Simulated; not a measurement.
# BaGd2NiF5, r2SCAN: a self-consistent calculation at fixed positions

Program: an electronic-structure code (development build), plane waves with its own PAW datasets. The cell is a known structure type with other elements put in, at an estimated volume. It was generated, and needn't be a real material.

## Input

Lengths are in Å, energies in eV and positions fractional. Keys for the starting density, mixing and convergence are left out.

```yaml
crystal:
  lattice:
    - [0.0, 6.07104, 0.0]
    - [3.943884, 0.0, 0.0]
    - [1.971942, 3.03552, -5.97937]
  atoms:
    - { symbol: Ba, position: [0.0, 0.0, 0.0] }
    - { symbol: Gd, position: [0.7027, 0.2027, 0.5946] }
    - { symbol: Gd, position: [0.2973, 0.7973, 0.4054] }
    - { symbol: Ni, position: [0.5, 0.5, 0.0] }
    - { symbol: F, position: [0.106, 0.351, 0.298] }
    - { symbol: F, position: [0.596, 0.351, 0.298] }
    - { symbol: F, position: [0.894, 0.649, 0.702] }
    - { symbol: F, position: [0.404, 0.649, 0.702] }
    - { symbol: F, position: [0.5, 0.0, 0.0] }
kpoints:
  mp_grid: { grid: [4, 5, 3], shift: [0.0, 0.0, 0.0] }
magnetization:
  spin_polarized: false
scf:
  occupations: { method: fermi_dirac, width: 0.0107 }
  lower_state_search: standard
hamiltonian:
  pseudopotentials: { kind: paw }
  xc: r2scan
basis:
  ecutwfc: 500
```

## Result

- Free energy: -34544.5414 eV per cell, -3838.2824 eV per atom (its zero depends on the PAW datasets)
- Energy extrapolated to zero smearing: -34544.5402 eV per cell
- Valence electrons: 99
- k-points at the start of the run: 31
- Spin: not polarised

Electrons near each atom are the smooth valence density's integral over a sphere (radii in Å: Ba 1.40, Gd 1.40, Ni 1.38, F 0.96). The spheres may overlap, only waves up to 11 Å⁻¹ are summed, and the values aren't ionic charges.

| Atom | Electrons |
|---|---|
| Ba 1 | 7.40 |
| Gd 2 | 15.93 |
| Gd 3 | 15.93 |
| Ni 4 | 17.73 |
| F 5 | 6.73 |
| F 6 | 6.74 |
| F 7 | 6.73 |
| F 8 | 6.74 |
| F 9 | 6.79 |

Long-wave Fourier components of the smooth valence density, as its integral over the cell times exp(-iG·r), in electrons:

| h k l | d, Å | Re | Im |
|---|---|---|---|
| 0 0 1 | 5.979 | -2.70 | 0.00 |
| 1 0 0 | 5.413 | -25.2 | 0.00 |
| 1 0 1 | 5.413 | -25.2 | 0.00 |
| 0 1 0 | 3.745 | -11.3 | 0.00 |
| 0 1 1 | 3.745 | -11.3 | 0.00 |
| 1 0 2 | 3.332 | 2.50 | 0.00 |
| 1 0 -1 | 3.332 | 2.51 | 0.00 |
| 1 1 1 | 3.307 | -9.42 | 0.00 |
| 1 -1 0 | 3.307 | -9.41 | 0.00 |
| 2 0 1 | 3.035 | 22.3 | 0.00 |
| 0 0 2 | 2.990 | 12.3 | 0.00 |
| 1 1 0 | 2.894 | 28.3 | 0.00 |
| 1 -1 1 | 2.894 | 28.3 | 0.00 |
| 1 1 2 | 2.894 | 28.3 | 0.00 |

This state isn't known to be the ground state.
